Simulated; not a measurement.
# Ge4F8, r2SCAN: a self-consistent calculation at fixed positions

Program: an electronic-structure code (development build), plane waves with its own PAW datasets. The cell is strained, with displaced atoms. It was generated, and needn't be a real material.

## Input

Lengths are in Å, energies in eV and positions fractional. Keys for the starting density, mixing and convergence are left out.

```yaml
crystal:
  lattice:
    - [4.650656, -0.051168, 0.113995]
    - [-0.05637, 5.108708, 0.126036]
    - [0.202377, 0.203104, 8.136977]
  atoms:
    - { symbol: Ge, position: [0.231593, 0.029015, 0.119224] }
    - { symbol: Ge, position: [0.265841, 0.005197, 0.635953] }
    - { symbol: Ge, position: [0.700247, 0.470828, 0.89958] }
    - { symbol: Ge, position: [0.76959, 0.52497, 0.368001] }
    - { symbol: F, position: [0.958734, 0.084006, 0.982165] }
    - { symbol: F, position: [0.552011, 0.913952, 0.467171] }
    - { symbol: F, position: [0.451057, 0.422312, 0.014842] }
    - { symbol: F, position: [0.045716, 0.61515, 0.517394] }
    - { symbol: F, position: [0.08749, 0.239218, 0.275612] }
    - { symbol: F, position: [0.454428, 0.748484, 0.779819] }
    - { symbol: F, position: [0.540628, 0.238729, 0.723595] }
    - { symbol: F, position: [0.968445, 0.777535, 0.23267] }
kpoints:
  mp_grid: { grid: [4, 4, 3], shift: [0.0, 0.0, 0.0] }
magnetization:
  spin_polarized: false
scf:
  occupations: { method: tetrahedron }
  lower_state_search: "off"
hamiltonian:
  pseudopotentials: { kind: paw }
  xc: r2scan
basis:
  ecutwfc: 500
```

## Result

- Free energy: -23689.7433 eV per cell, -1974.1453 eV per atom (its zero depends on the PAW datasets)
- Valence electrons: 112
- k-points at the start of the run: 26
- Spin: not polarised

Electrons near each atom are the smooth valence density's integral over a sphere (radii in Å: Ge 1.40, F 0.96). The spheres may overlap, only waves up to 11 Å⁻¹ are summed, and the values aren't ionic charges.

| Atom | Electrons |
|---|---|
| Ge 1 | 13.74 |
| Ge 2 | 12.93 |
| Ge 3 | 14.78 |
| Ge 4 | 12.96 |
| F 5 | 6.79 |
| F 6 | 6.71 |
| F 7 | 7.07 |
| F 8 | 6.72 |
| F 9 | 6.77 |
| F 10 | 6.75 |
| F 11 | 6.76 |
| F 12 | 6.80 |

Long-wave Fourier components of the smooth valence density, as its integral over the cell times exp(-iG·r), in electrons:

| h k l | d, Å | Re | Im |
|---|---|---|---|
| 0 0 1 | 8.122 | 2.51 | -1.50 |
| 0 1 0 | 5.103 | 2.78 | -1.48 |
| 1 0 0 | 4.645 | -2.31 | -2.79 |
| 0 1 1 | 4.423 | 0.17 | -12.6 |
| 0 1 -1 | 4.226 | -2.96 | -14.2 |
| 1 0 1 | 4.123 | -1.31 | -24.3 |
| 0 0 2 | 4.061 | 1.95 | 1.84 |
| 1 0 -1 | 3.948 | -3.33 | 23.6 |
| 1 -1 0 | 3.477 | 6.61 | -35.8 |
| 1 1 0 | 3.395 | 0.71 | -31.7 |
| 0 1 2 | 3.259 | -7.21 | -33.9 |
| 1 1 1 | 3.214 | 23.0 | 7.44 |
| 1 -1 1 | 3.200 | 20.1 | -10.3 |
| 1 -1 -1 | 3.192 | 21.5 | 10.2 |

This state isn't known to be the ground state.
